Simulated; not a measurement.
# IrO6Ba2SrF, PBE: a self-consistent calculation at fixed positions

Program: an electronic-structure code (development build), plane waves with its own PAW datasets. The cell is a crystal's, with a point defect. It was generated, and needn't be a real material.

## Input

Lengths are in Å, energies in eV and positions fractional. Keys for the starting density, mixing and convergence are left out.

```yaml
crystal:
  lattice:
    - [6.103275, 0.093521, -0.080318]
    - [3.088629, 5.267169, 0.000168]
    - [2.968136, 1.807, 5.26148]
  atoms:
    - { symbol: Ir, position: [0.482867, 0.502622, 0.510692] }
    - { symbol: O, position: [0.725577, 0.714807, 0.276357] }
    - { symbol: O, position: [0.272249, 0.718741, 0.730158] }
    - { symbol: O, position: [0.705101, 0.278468, 0.729073] }
    - { symbol: O, position: [0.280641, 0.279792, 0.715183] }
    - { symbol: O, position: [0.275384, 0.747751, 0.276465] }
    - { symbol: O, position: [0.722271, 0.295969, 0.254818] }
    - { symbol: Ba, position: [0.251788, 0.260648, 0.241517] }
    - { symbol: Ba, position: [0.740892, 0.74245, 0.758304] }
    - { symbol: Sr, position: [0.000878, 0.007187, 0.00377] }
    - { symbol: F, position: [0.553997, 0.805024, 0.395625] }
kpoints:
  mp_grid: { grid: [4, 4, 4], shift: [0.5, 0.5, 0.0] }
magnetization:
  spin_polarized: false
scf:
  occupations: { method: fermi_dirac, width: 0.0903 }
  lower_state_search: "off"
hamiltonian:
  pseudopotentials: { kind: paw }
  xc: pbe
basis:
  ecutwfc: 420
```

## Result

- Free energy: -31581.6899 eV per cell, -2871.0627 eV per atom (its zero depends on the PAW datasets)
- Energy extrapolated to zero smearing: -31581.5928 eV per cell
- Valence electrons: 90
- k-points at the start of the run: 32
- Spin: not polarised

Electrons near each atom are the smooth valence density's integral over a sphere (radii in Å: Ir 1.40, O 0.95, Ba 1.40, Sr 1.40, F 0.96). The spheres may overlap, only waves up to 11 Å⁻¹ are summed, and the values aren't ionic charges.

| Atom | Electrons |
|---|---|
| Ir 1 | 17.28 |
| O 2 | 7.30 |
| O 3 | 5.70 |
| O 4 | 5.69 |
| O 5 | 5.66 |
| O 6 | 5.71 |
| O 7 | 5.62 |
| Ba 8 | 7.36 |
| Ba 9 | 7.32 |
| Sr 10 | 8.23 |
| F 11 | 8.13 |

Long-wave Fourier components of the smooth valence density, as its integral over the cell times exp(-iG·r), in electrons:

| h k l | d, Å | Re | Im |
|---|---|---|---|
| 0 0 1 | 5.286 | -15.2 | -2.93 |
| 1 1 1 | 5.011 | -12.5 | 5.13 |
| 1 0 0 | 5.003 | -18.5 | 0.19 |
| 0 1 0 | 4.940 | -10.9 | 5.62 |
| 1 1 0 | 4.462 | 16.0 | -4.44 |
| 0 1 1 | 4.384 | 20.7 | -7.64 |
| 1 0 1 | 4.293 | 24.5 | 2.24 |
| 1 0 -1 | 3.208 | 17.3 | -0.82 |
| 1 1 2 | 3.147 | 17.0 | -4.72 |
| 0 1 -1 | 3.139 | 9.64 | -2.66 |
| 1 2 1 | 3.052 | 8.95 | 0.25 |
| 2 1 1 | 3.050 | 12.3 | -3.56 |
| 1 -1 0 | 2.993 | 13.0 | 4.58 |
| 1 1 -1 | 2.750 | 3.75 | -0.33 |

This state isn't known to be the ground state.
